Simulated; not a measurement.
# Ag5Ba2LaS6, r2SCAN: a self-consistent calculation at fixed positions

Program: an electronic-structure code (development build), plane waves with its own PAW datasets. The cell is strained, with displaced atoms. It was generated, and needn't be a real material.

## Input

Lengths are in Å, energies in eV and positions fractional. Keys for the starting density, mixing and convergence are left out.

```yaml
crystal:
  lattice:
    - [-0.004691, 4.200793, -0.010619]
    - [6.923387, -2.108111, -0.048921]
    - [1.022837, 0.027014, -10.980646]
  atoms:
    - { symbol: Ag, position: [0.019968, 0.038444, 0.739634] }
    - { symbol: Ag, position: [0.981011, 0.975743, 0.250244] }
    - { symbol: Ag, position: [0.00189, 0.003613, 0.002368] }
    - { symbol: Ba, position: [0.25131, 0.511263, 0.295403] }
    - { symbol: Ba, position: [0.728486, 0.479634, 0.711335] }
    - { symbol: La, position: [0.494207, 0.001935, 0.506054] }
    - { symbol: S, position: [0.191806, 0.319961, 0.892134] }
    - { symbol: S, position: [0.851036, 0.691108, 0.100124] }
    - { symbol: S, position: [0.125111, 0.273944, 0.562034] }
    - { symbol: S, position: [0.860927, 0.732524, 0.4437] }
    - { symbol: Ag, position: [0.349558, 0.701844, 0.963284] }
    - { symbol: Ag, position: [0.616185, 0.29037, 0.035298] }
    - { symbol: S, position: [0.434841, 0.83343, 0.745655] }
    - { symbol: S, position: [0.600888, 0.169882, 0.257719] }
kpoints:
  mp_grid: { grid: [5, 3, 2], shift: [0.0, 0.0, 0.0] }
magnetization:
  spin_polarized: false
scf:
  occupations: { method: fermi_dirac }
  lower_state_search: "off"
hamiltonian:
  pseudopotentials: { kind: paw }
  xc: r2scan
basis:
  ecutwfc: 500
```

## Result

- Free energy: -61665.3050 eV per cell, -4404.6646 eV per atom (its zero depends on the PAW datasets)
- Energy extrapolated to zero smearing: -61665.3049 eV per cell
- Valence electrons: 162
- k-points at the start of the run: 16
- Spin: not polarised

Electrons near each atom are the smooth valence density's integral over a sphere (radii in Å: Ag 1.40, Ba 1.40, La 1.40, S 1.32). The spheres may overlap, only waves up to 11 Å⁻¹ are summed, and the values aren't ionic charges.

| Atom | Electrons |
|---|---|
| Ag 1 | 18.19 |
| Ag 2 | 18.16 |
| Ag 3 | 18.24 |
| Ba 4 | 7.36 |
| Ba 5 | 7.39 |
| La 6 | 8.18 |
| S 7 | 5.48 |
| S 8 | 5.46 |
| S 9 | 5.47 |
| S 10 | 5.41 |
| Ag 11 | 18.07 |
| Ag 12 | 18.07 |
| S 13 | 5.46 |
| S 14 | 5.46 |

Long-wave Fourier components of the smooth valence density, as the integral over the cell of the density times exp(-iG·r), in electrons:

| h k l | d, Å | Re | Im |
|---|---|---|---|
| 0 0 1 | 10.972 | 36.1 | 0.74 |
| 0 1 0 | 6.886 | 34.8 | -2.56 |
| 0 1 1 | 6.116 | 1.53 | -0.78 |
| 0 1 -1 | 5.585 | -0.61 | 0.84 |
| 0 0 2 | 5.486 | 9.25 | -2.36 |
| 0 1 2 | 4.518 | -23.6 | -2.23 |
| 0 1 -2 | 4.095 | -0.62 | 5.12 |
| 1 -1 0 | 4.021 | 25.8 | 0.29 |
| 1 0 0 | 4.015 | 20.3 | -2.18 |
| 1 0 1 | 3.813 | 7.30 | -3.65 |
| 1 -1 -1 | 3.806 | 11.1 | -1.85 |
| 1 -1 1 | 3.746 | -4.12 | -1.82 |
| 1 0 -1 | 3.729 | -9.89 | -0.93 |
| 0 0 3 | 3.657 | 35.7 | 0.09 |

This state isn't known to be the ground state.
